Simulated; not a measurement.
# SmBa2O6, r2SCAN: a self-consistent calculation at fixed positions

Program: an electronic-structure code (development build), plane waves with its own PAW datasets. The cell is a crystal's, with a point defect. It was generated, and needn't be a real material.

## Input

Lengths are in Å, energies in eV and positions fractional. Keys for the starting density, mixing and convergence are left out.

```yaml
crystal:
  lattice:
    - [0.179179, 4.30516, 4.35092]
    - [4.425709, 0.069072, 4.461028]
    - [4.478162, 4.467719, 0.01662]
  atoms:
    - { symbol: Sm, position: [0.486803, 0.484725, 0.512779] }
    - { symbol: Ba, position: [0.268307, 0.250243, 0.231329] }
    - { symbol: Ba, position: [0.771691, 0.751384, 0.747589] }
    - { symbol: O, position: [0.757666, 0.229287, 0.255948] }
    - { symbol: O, position: [0.260047, 0.761941, 0.222033] }
    - { symbol: O, position: [0.239041, 0.758981, 0.751497] }
    - { symbol: O, position: [0.764742, 0.237276, 0.775882] }
    - { symbol: O, position: [0.249553, 0.222381, 0.760802] }
    - { symbol: O, position: [0.775019, 0.758987, 0.24358] }
kpoints:
  mp_grid: { grid: [4, 4, 4], shift: [0.5, 0.0, 0.0] }
magnetization:
  spin_polarized: false
scf:
  occupations: { method: fermi_dirac }
  lower_state_search: standard
hamiltonian:
  pseudopotentials: { kind: paw }
  xc: r2scan
basis:
  ecutwfc: 500
```

## Result

- Free energy: -23592.8631 eV per cell, -2621.4292 eV per atom (its zero depends on the PAW datasets)
- Energy extrapolated to zero smearing: -23592.6840 eV per cell
- Valence electrons: 72
- k-points at the start of the run: 32
- Spin: not polarised

Electrons near each atom are the smooth valence density's integral over a sphere (radii in Å: Sm 1.40, Ba 1.40, O 0.95). The spheres may overlap, only waves up to 11 Å⁻¹ are summed, and the values aren't ionic charges.

| Atom | Electrons |
|---|---|
| Sm 1 | 13.86 |
| Ba 2 | 7.28 |
| Ba 3 | 7.28 |
| O 4 | 5.43 |
| O 5 | 5.41 |
| O 6 | 5.42 |
| O 7 | 5.38 |
| O 8 | 5.44 |
| O 9 | 5.36 |

Long-wave Fourier components of the smooth valence density, as its integral over the cell times exp(-iG·r), in electrons:

| h k l | d, Å | Re | Im |
|---|---|---|---|
| 1 1 1 | 5.147 | -10.1 | -1.30 |
| 0 0 1 | 5.122 | -9.27 | 1.05 |
| 0 1 0 | 5.038 | -8.93 | -1.07 |
| 1 0 0 | 4.872 | -10.2 | -1.11 |
| 1 1 0 | 4.395 | 10.8 | 3.43 |
| 0 1 1 | 4.356 | 10.7 | -0.09 |
| 1 0 1 | 4.346 | 10.9 | 0.34 |
| 1 1 2 | 3.163 | 7.56 | 0.30 |
| 1 2 1 | 3.141 | 7.31 | -0.18 |
| 0 1 -1 | 3.126 | 7.30 | 0.98 |
| 2 1 1 | 3.056 | 6.91 | 2.85 |
| 1 0 -1 | 3.049 | 6.44 | -0.41 |
| 1 -1 0 | 2.998 | 6.48 | -1.19 |
| 1 2 2 | 2.685 | -4.46 | -1.00 |

This state isn't known to be the ground state.
